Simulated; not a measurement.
# Au2Mo2, a composed functional with spin-orbit coupling: a self-consistent calculation at fixed positions

Program: an electronic-structure code (development build), plane waves with its own PAW datasets. The cell is a known structure type with other elements put in, at an estimated volume. It was generated, and needn't be a real material.

## Input

Lengths are in Å, energies in eV and positions fractional. Keys for the starting density, mixing and convergence are left out.

```yaml
crystal:
  lattice:
    - [4.120494, 0.0, 0.0]
    - [0.0, 4.120494, 0.0]
    - [0.0, 0.0, 3.06596]
  atoms:
    - { symbol: Au, position: [0.0, 0.5, 0.5] }
    - { symbol: Au, position: [0.5, 0.0, 0.5] }
    - { symbol: Mo, position: [0.0, 0.0, 0.0] }
    - { symbol: Mo, position: [0.5, 0.5, 0.0] }
kpoints:
  mp_grid: { grid: [3, 3, 4], shift: [0, 0, 0] }
magnetization:
  noncollinear: true
  spin_orbit: true
scf:
  occupations: { method: fermi_dirac }
hamiltonian:
  pseudopotentials: { kind: paw_fr }
  xc:
    exchange: pbe
    correlation: pbe
    exx: { coeff: 0.111, omega: 0.18 }
basis:
  ecutwfc: 420
```

## Result

The hybrid ran on the mesh above. Its free energy and density were then corrected to a 5×5×6 mesh, by adding the change that a PBE run showed between the two meshes.

- Free energy: -36263.2999 eV per cell, -9065.8250 eV per atom (its zero depends on the PAW datasets)
- Valence electrons: 66
- k-points at the start of the run: 9
- Spin: spinor wavefunctions, with every site's spin moment under 0.01 μB

Electrons near each atom are the smooth valence density's integral over a sphere (radii in Å: Au 1.40, Mo 1.40). The spheres may overlap, only waves up to 11 Å⁻¹ are summed, and the values aren't ionic charges.

| Atom | Electrons |
|---|---|
| Au 1 | 18.76 |
| Au 2 | 18.76 |
| Mo 3 | 13.35 |
| Mo 4 | 13.35 |

Long-wave Fourier components of the smooth valence density, as its integral over the cell times exp(-iG·r), in electrons:

| h k l | d, Å | Re | Im |
|---|---|---|---|
| 0 0 1 | 3.066 | -7.91 | 0.00 |
| 1 1 0 | 2.914 | -7.74 | 0.00 |
| 1 -1 0 | 2.914 | -7.74 | 0.00 |
| 1 1 1 | 2.112 | 24.9 | 0.00 |
| 1 1 -1 | 2.112 | 24.9 | 0.00 |
| 1 -1 1 | 2.112 | 24.9 | 0.00 |
| 1 -1 -1 | 2.112 | 24.9 | 0.00 |
| 0 2 0 | 2.060 | 23.8 | 0.00 |
| 2 0 0 | 2.060 | 23.8 | 0.00 |
| 0 2 1 | 1.710 | -4.07 | 0.00 |
| 0 2 -1 | 1.710 | -4.07 | 0.00 |
| 2 0 1 | 1.710 | -4.07 | 0.00 |
| 2 0 -1 | 1.710 | -4.07 | 0.00 |
| 0 0 2 | 1.533 | 12.7 | 0.00 |

This state isn't known to be the ground state.
